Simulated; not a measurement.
# Al2HgSe4, PBE: a self-consistent calculation at fixed positions

Program: an electronic-structure code (development build), plane waves with its own PAW datasets. The cell is strained, with displaced atoms. It was generated, and needn't be a real material.

## Input

Lengths are in Å, energies in eV and positions fractional. Keys for the starting density, mixing and convergence are left out.

```yaml
crystal:
  lattice:
    - [-0.000331, 5.507361, 0.061335]
    - [5.530306, -0.000331, -0.074283]
    - [2.834871, 2.695812, -5.187072]
  atoms:
    - { symbol: Al, position: [0.742372, 0.258424, 0.490506] }
    - { symbol: Hg, position: [0.008836, 0.003464, 0.001059] }
    - { symbol: Se, position: [0.395836, 0.397957, 0.733514] }
    - { symbol: Se, position: [0.580044, 0.119997, 0.277288] }
    - { symbol: Se, position: [0.862988, 0.868041, 0.725281] }
    - { symbol: Se, position: [0.121671, 0.582014, 0.287591] }
    - { symbol: Al, position: [0.499625, 0.494555, 0.995457] }
kpoints:
  mp_grid: { grid: [4, 4, 4], shift: [0.5, 0.0, 0.5] }
magnetization:
  spin_polarized: false
scf:
  occupations: { method: fermi_dirac }
  lower_state_search: "off"
hamiltonian:
  pseudopotentials: { kind: paw }
  xc: pbe
basis:
  ecutwfc: 420
```

## Result

- Free energy: -36768.3523 eV per cell, -5252.6218 eV per atom (its zero depends on the PAW datasets)
- Energy extrapolated to zero smearing: -36768.3523 eV per cell
- Valence electrons: 90
- k-points at the start of the run: 32
- Spin: not polarised

Electrons near each atom are the smooth valence density's integral over a sphere (radii in Å: Al 1.40, Hg 1.40, Se 1.40). The spheres may overlap, only waves up to 11 Å⁻¹ are summed, and the values aren't ionic charges.

| Atom | Electrons |
|---|---|
| Al 1 | 2.69 |
| Hg 2 | 18.77 |
| Se 3 | 15.36 |
| Se 4 | 15.30 |
| Se 5 | 15.27 |
| Se 6 | 15.29 |
| Al 7 | 2.60 |

Long-wave Fourier components of the smooth valence density, as its integral over the cell times exp(-iG·r), in electrons:

| h k l | d, Å | Re | Im |
|---|---|---|---|
| 0 0 1 | 5.178 | 7.55 | 0.19 |
| 0 1 1 | 4.933 | 11.2 | 0.24 |
| 1 0 0 | 4.907 | 10.8 | -0.20 |
| 0 1 0 | 4.824 | 11.1 | -2.61 |
| 1 0 1 | 4.818 | 9.77 | -1.96 |
| 1 1 1 | 3.902 | 15.2 | -0.03 |
| 1 -1 0 | 3.901 | 15.5 | -0.11 |
| 1 -1 -1 | 3.169 | 16.3 | -44.5 |
| 1 1 2 | 3.121 | 15.5 | -44.7 |
| 1 1 0 | 3.112 | 9.00 | 42.3 |
| 1 -1 1 | 3.065 | 14.7 | 42.3 |
| 0 1 2 | 2.964 | 15.6 | -1.94 |
| 1 0 -1 | 2.955 | 15.1 | -0.81 |
| 1 0 2 | 2.896 | 18.0 | -0.20 |

This state isn't known to be the ground state.
